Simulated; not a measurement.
# Sb2Pd2Se, PBE: a self-consistent calculation at fixed positions

Program: an electronic-structure code (development build), plane waves with its own PAW datasets. The cell is a known structure type with other elements put in, at an estimated volume. It was generated, and needn't be a real material.

## Input

Lengths are in Å, energies in eV and positions fractional. Keys for the starting density, mixing and convergence are left out.

```yaml
crystal:
  lattice:
    - [1.90447059, 3.2986353, 0.0]
    - [-1.90447059, 3.2986353, 0.0]
    - [0.0, -2.19909053, 9.07579288]
  atoms:
    - { symbol: Sb, position: [0.3942, 0.3942, 0.1826] }
    - { symbol: Sb, position: [0.6058, 0.6058, 0.8174] }
    - { symbol: Pd, position: [0.7854, 0.7854, 0.3562], spin: 1, spin_axis: [1.0, 0.0, 0.0] }
    - { symbol: Pd, position: [0.2146, 0.2146, 0.6438], spin: 1, spin_axis: [-0.5, 0.86602, 0.0] }
    - { symbol: Se, position: [0.0, 0.0, 0.0] }
kpoints:
  mp_grid: { grid: [6, 6, 2], shift: [0.5, 0.5, 0.5] }
magnetization:
  noncollinear: true
  spin_orbit: false
scf:
  occupations: { method: fermi_dirac, width: 0.0109 }
hamiltonian:
  pseudopotentials: { kind: paw }
  xc: pbe
basis:
  ecutwfc: 420
```

## Result

- Free energy: -32383.1253 eV per cell, -6476.6251 eV per atom (its zero depends on the PAW datasets)
- Energy extrapolated to zero smearing: -32383.1241 eV per cell
- Valence electrons: 82
- k-points at the start of the run: 21
- Spin: spinor wavefunctions, with every site's spin moment under 0.01 μB

Electrons near each atom are the smooth valence density's integral over a sphere (radii in Å: Sb 1.40, Pd 1.40, Se 1.40). The spheres may overlap, only waves up to 11 Å⁻¹ are summed, and the values aren't ionic charges.

| Atom | Electrons |
|---|---|
| Sb 1 | 13.13 |
| Sb 2 | 13.13 |
| Pd 3 | 17.16 |
| Pd 4 | 17.16 |
| Se 5 | 15.20 |

Long-wave Fourier components of the smooth valence density, as its integral over the cell times exp(-iG·r), in electrons:

| h k l | d, Å | Re | Im |
|---|---|---|---|
| 0 0 1 | 9.076 | 5.48 | 0.00 |
| 0 0 2 | 4.538 | -9.02 | 0.00 |
| 0 1 0 | 3.275 | 2.01 | 0.00 |
| 1 1 -1 | 3.275 | 2.03 | 0.00 |
| 1 0 0 | 3.275 | 2.01 | 0.00 |
| 0 1 -1 | 3.206 | -6.34 | 0.00 |
| 1 0 -1 | 3.206 | -6.34 | 0.00 |
| 1 1 0 | 3.206 | -6.37 | 0.00 |
| 0 0 3 | 3.025 | 15.4 | 0.00 |
| 0 1 1 | 2.968 | 9.93 | 0.00 |
| 1 1 -2 | 2.968 | 9.93 | 0.00 |
| 1 0 1 | 2.968 | 9.93 | 0.00 |
| 0 1 -2 | 2.821 | 46.6 | 0.00 |
| 1 0 -2 | 2.821 | 46.6 | 0.00 |

This state isn't known to be the ground state.
